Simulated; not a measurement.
# Si2LiPd2, r2SCAN with spin-orbit coupling: a self-consistent calculation at fixed positions

Program: an electronic-structure code (development build), plane waves with its own PAW datasets. The cell is a known structure type with other elements put in, at an estimated volume. It was generated, and needn't be a real material.

## Input

Lengths are in Å, energies in eV and positions fractional. Keys for the starting density, mixing and convergence are left out.

```yaml
crystal:
  lattice:
    - [0.0, 3.973315, 0.0]
    - [3.973315, 0.0, 0.0]
    - [1.986658, 1.986658, -4.552257]
  atoms:
    - { symbol: Si, position: [0.375, 0.375, 0.25] }
    - { symbol: Si, position: [0.625, 0.625, 0.75] }
    - { symbol: Li, position: [0.0, 0.0, 0.0] }
    - { symbol: Pd, position: [0.75, 0.25, 0.5], spin: 1, spin_axis: [0.37138, 0.37138, -0.85098] }
    - { symbol: Pd, position: [0.25, 0.75, 0.5], spin: 1, spin_axis: [0.37138, 0.37138, -0.85098] }
kpoints:
  mp_grid: { grid: [5, 5, 4], shift: [0.0, 0.0, 0.0] }
magnetization:
  noncollinear: true
  spin_orbit: true
scf:
  occupations: { method: methfessel_paxton, width: 0.0619 }
hamiltonian:
  pseudopotentials: { kind: paw_fr }
  xc: r2scan
basis:
  ecutwfc: 500
```

## Result

- Free energy: -15441.7849 eV per cell, -3088.3570 eV per atom (its zero depends on the PAW datasets)
- Energy extrapolated to zero smearing: -15441.7845 eV per cell
- Valence electrons: 47
- k-points at the start of the run: 33
- Spin: spinor wavefunctions, with every site's spin moment under 0.01 μB

Electrons near each atom are the smooth valence density's integral over a sphere (radii in Å: Si 1.40, Li 1.40, Pd 1.40). The spheres may overlap, only waves up to 11 Å⁻¹ are summed, and the values aren't ionic charges.

| Atom | Electrons |
|---|---|
| Si 1 | 4.17 |
| Si 2 | 4.17 |
| Li 3 | 2.62 |
| Pd 4 | 17.90 |
| Pd 5 | 17.90 |

Long-wave Fourier components of the smooth valence density, as its integral over the cell times exp(-iG·r), in electrons:

| h k l | d, Å | Re | Im |
|---|---|---|---|
| 0 0 1 | 4.552 | -27.1 | 0.00 |
| 0 1 1 | 3.642 | -0.36 | 0.00 |
| 1 0 1 | 3.642 | -0.36 | 0.00 |
| 0 1 0 | 3.642 | -0.36 | 0.00 |
| 1 0 0 | 3.642 | -0.36 | 0.00 |
| 1 -1 0 | 2.810 | -18.6 | 0.00 |
| 1 1 1 | 2.810 | -18.6 | 0.00 |
| 0 1 2 | 2.412 | 2.22 | 0.00 |
| 1 0 2 | 2.412 | 2.22 | 0.00 |
| 0 1 -1 | 2.412 | 2.22 | 0.00 |
| 1 0 -1 | 2.412 | 2.22 | 0.00 |
| 1 1 2 | 2.391 | 20.3 | 0.00 |
| 1 -1 1 | 2.391 | 20.3 | 0.00 |
| 1 -1 -1 | 2.391 | 20.3 | 0.00 |

This state isn't known to be the ground state.
